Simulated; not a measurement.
# Zn2O2, HSE06: a self-consistent calculation at fixed positions

Program: an electronic-structure code (development build), plane waves with its own PAW datasets. The cell matches entry 2300450 of the Crystallography Open Database, at 1.049 times its volume per atom.

## Input

Lengths are in Å, energies in eV and positions fractional. Keys for the starting density, mixing and convergence are left out.

```yaml
crystal:
  lattice:
    - [1.650565, 2.858848, 0.0]
    - [-1.650554, 2.858848, 0.0]
    - [0.0, 0.0, 5.288713]
  atoms:
    - { symbol: Zn, position: [0.33333, 0.33334, 0.5] }
    - { symbol: Zn, position: [0.66667, 0.66666, 0.0] }
    - { symbol: O, position: [0.66667, 0.66666, 0.37901] }
    - { symbol: O, position: [0.33333, 0.33334, 0.87901] }
kpoints:
  mp_grid: { grid: [4, 4, 2], shift: [0, 0, 0] }
magnetization:
  spin_polarized: false
scf:
  occupations: { method: fermi_dirac }
hamiltonian:
  pseudopotentials: { kind: paw }
  xc: hse06
basis:
  ecutwfc: 420
```

## Result

The hybrid ran on the mesh above. Its free energy and density were then corrected to a 6×6×4 mesh, by adding the change that a PBE run showed between the two meshes.

- Free energy: -7773.3851 eV per cell, -1943.3463 eV per atom (its zero depends on the PAW datasets)
- Valence electrons: 36
- k-points at the start of the run: 8
- Spin: not polarised

Electrons near each atom are the smooth valence density's integral over a sphere (radii in Å: Zn 1.40, O 0.95). The spheres may overlap, only waves up to 11 Å⁻¹ are summed, and the values aren't ionic charges.

| Atom | Electrons |
|---|---|
| Zn 1 | 11.60 |
| Zn 2 | 11.60 |
| O 3 | 5.73 |
| O 4 | 5.73 |

Long-wave Fourier components of the smooth valence density, as its integral over the cell times exp(-iG·r), in electrons:

| h k l | d, Å | Re | Im |
|---|---|---|---|
| 0 1 0 | 2.859 | -12.6 | 0.00 |
| 1 0 0 | 2.859 | -12.6 | 0.00 |
| 1 1 0 | 2.859 | -12.6 | 0.00 |
| 0 0 2 | 2.644 | 16.2 | 8.29 |
| 0 1 1 | 2.515 | 4.73 | 8.27 |
| 0 1 -1 | 2.515 | -4.73 | 8.27 |
| 1 0 1 | 2.515 | 4.73 | 8.27 |
| 1 0 -1 | 2.515 | -4.73 | 8.27 |
| 1 1 1 | 2.515 | -4.73 | -8.27 |
| 1 1 -1 | 2.515 | 4.73 | -8.27 |
| 0 1 2 | 1.941 | -6.52 | -2.84 |
| 0 1 -2 | 1.941 | -6.52 | 2.84 |
| 1 0 2 | 1.941 | -6.52 | -2.84 |
| 1 0 -2 | 1.941 | -6.52 | 2.84 |

This state isn't known to be the ground state.
